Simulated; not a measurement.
# HoSn3, PBE: a self-consistent calculation at fixed positions

Program: an electronic-structure code (development build), plane waves with its own PAW datasets. The cell is a slab in vacuum. It was generated, and needn't be a real material.

## Input

Lengths are in Å, energies in eV and positions fractional. Keys for the starting density, mixing and convergence are left out.

```yaml
crystal:
  lattice:
    - [4.781647, 0.0, 0.0]
    - [-0.096357, -4.650321, 0.0]
    - [0.0, 0.0, 16.905145]
  atoms:
    - { symbol: Ho, position: [0.962414, 0.971232, 0.213418], spin: 4.0 }
    - { symbol: Sn, position: [0.0666, 0.531908, 0.076075] }
    - { symbol: Sn, position: [0.493217, 0.472317, 0.189939] }
    - { symbol: Sn, position: [0.42557, 0.928548, 0.083327] }
kpoints:
  mp_grid: { grid: [4, 4, 1], shift: [0.0, 0.5, 0.0] }
magnetization:
  spin_polarized: true
scf:
  occupations: { method: cold, width: 0.2377 }
hamiltonian:
  pseudopotentials: { kind: paw }
  xc: pbe
basis:
  ecutwfc: 420
```

## Result

- Free energy: -29390.6575 eV per cell, -7347.6644 eV per atom (its zero depends on the PAW datasets)
- Energy extrapolated to zero smearing: -29390.6637 eV per cell
- Valence electrons: 63
- k-points at the start of the run: 8
- Spin: collinear
- Total spin moment of the cell: about 3.4 μB

Electrons near each atom are the smooth valence density's integral over a sphere (radii in Å: Ho 1.40, Sn 1.40). The spheres may overlap, only waves up to 11 Å⁻¹ are summed, and the values aren't ionic charges. The spin moments are the program's own, from other spheres that don't overlap.

| Atom | Electrons | Spin moment, μB |
|---|---|---|
| Ho 1 | 18.85 | 3.42 |
| Sn 2 | 12.36 | 0.00 |
| Sn 3 | 12.34 | -0.01 |
| Sn 4 | 12.40 | 0.00 |

Long-wave Fourier components of the smooth valence density, as its integral over the cell times exp(-iG·r), in electrons:

| h k l | d, Å | Re | Im |
|---|---|---|---|
| 0 0 1 | 16.905 | 33.9 | -45.9 |
| 0 0 2 | 8.453 | -13.0 | -39.2 |
| 0 0 3 | 5.635 | -20.6 | -4.38 |
| 1 0 0 | 4.781 | 5.69 | -5.88 |
| 0 1 0 | 4.650 | 4.94 | 7.98 |
| 1 0 1 | 4.600 | -0.80 | -12.8 |
| 1 0 -1 | 4.600 | 1.30 | -1.86 |
| 0 1 1 | 4.484 | 3.48 | -0.14 |
| 0 1 -1 | 4.484 | -5.46 | 11.9 |
| 0 0 4 | 4.226 | 1.90 | 4.82 |
| 1 0 2 | 4.161 | -11.7 | -7.59 |
| 1 0 -2 | 4.161 | 0.34 | -7.92 |
| 0 1 2 | 4.074 | -2.25 | 1.98 |
| 0 1 -2 | 4.074 | -13.4 | 2.16 |

A later search on this cell and these settings reached a state 1.6 meV per atom lower, so the state above isn't the ground state. An open f shell has many self-consistent states, and a run often ends in a higher one.
